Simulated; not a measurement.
# Nd2Cu2Sb4, a composed functional: a self-consistent calculation at fixed positions

Program: an electronic-structure code (development build), plane waves with its own PAW datasets. The cell is a known structure type with other elements put in, at an estimated volume. It was generated, and needn't be a real material.

## Input

Lengths are in Å, energies in eV and positions fractional. Keys for the starting density, mixing and convergence are left out.

```yaml
crystal:
  lattice:
    - [4.3052, 0.0, 0.0]
    - [0.0, 4.3052, 0.0]
    - [0.0, 0.0, 10.001529]
  atoms:
    - { symbol: Nd, position: [0.25, 0.25, 0.7448] }
    - { symbol: Nd, position: [0.75, 0.75, 0.2552] }
    - { symbol: Cu, position: [0.75, 0.25, 0.0] }
    - { symbol: Cu, position: [0.25, 0.75, 0.0] }
    - { symbol: Sb, position: [0.75, 0.25, 0.5] }
    - { symbol: Sb, position: [0.25, 0.75, 0.5] }
    - { symbol: Sb, position: [0.25, 0.25, 0.1645] }
    - { symbol: Sb, position: [0.75, 0.75, 0.8355] }
kpoints:
  mp_grid: { grid: [4, 4, 2], shift: [0.5, 0.5, 0.0] }
magnetization:
  spin_polarized: false
scf:
  occupations: { method: gaussian, width: 0.022 }
  lower_state_search: standard
hamiltonian:
  pseudopotentials: { kind: paw }
  xc: { exchange: r2scan, correlation: pbe }
basis:
  ecutwfc: 500
```

## Result

- Free energy: -53944.7193 eV per cell, -6743.0899 eV per atom (its zero depends on the PAW datasets)
- Energy extrapolated to zero smearing: -53944.7136 eV per cell
- Valence electrons: 126
- k-points at the start of the run: 16 (the crystal's symmetry wasn't imposed)
- Spin: not polarised

Electrons near each atom are the smooth valence density's integral over a sphere (radii in Å: Nd 1.40, Cu 1.40, Sb 1.40). The spheres may overlap, only waves up to 11 Å⁻¹ are summed, and the values aren't ionic charges.

| Atom | Electrons |
|---|---|
| Nd 1 | 11.56 |
| Nd 2 | 11.56 |
| Cu 3 | 18.51 |
| Cu 4 | 18.51 |
| Sb 5 | 13.17 |
| Sb 6 | 13.16 |
| Sb 7 | 13.26 |
| Sb 8 | 13.26 |

Long-wave Fourier components of the smooth valence density, as its integral over the cell times exp(-iG·r), in electrons:

| h k l | d, Å | Re | Im |
|---|---|---|---|
| 0 0 1 | 10.002 | 22.3 | 0.00 |
| 0 0 2 | 5.001 | 26.3 | 0.00 |
| 0 1 1 | 3.954 | -1.28 | 0.01 |
| 0 1 -1 | 3.954 | 1.28 | 0.01 |
| 1 0 1 | 3.954 | -1.28 | -0.01 |
| 1 0 -1 | 3.954 | 1.28 | -0.01 |
| 0 0 3 | 3.334 | -6.51 | 0.00 |
| 0 1 2 | 3.263 | -17.7 | 0.00 |
| 0 1 -2 | 3.263 | 17.7 | 0.00 |
| 1 0 2 | 3.263 | -17.7 | 0.00 |
| 1 0 -2 | 3.263 | 17.7 | 0.00 |
| 1 1 0 | 3.044 | 16.2 | 0.00 |
| 1 -1 0 | 3.044 | -16.2 | 0.00 |
| 1 1 1 | 2.912 | 2.99 | 0.00 |

This state isn't known to be the ground state.
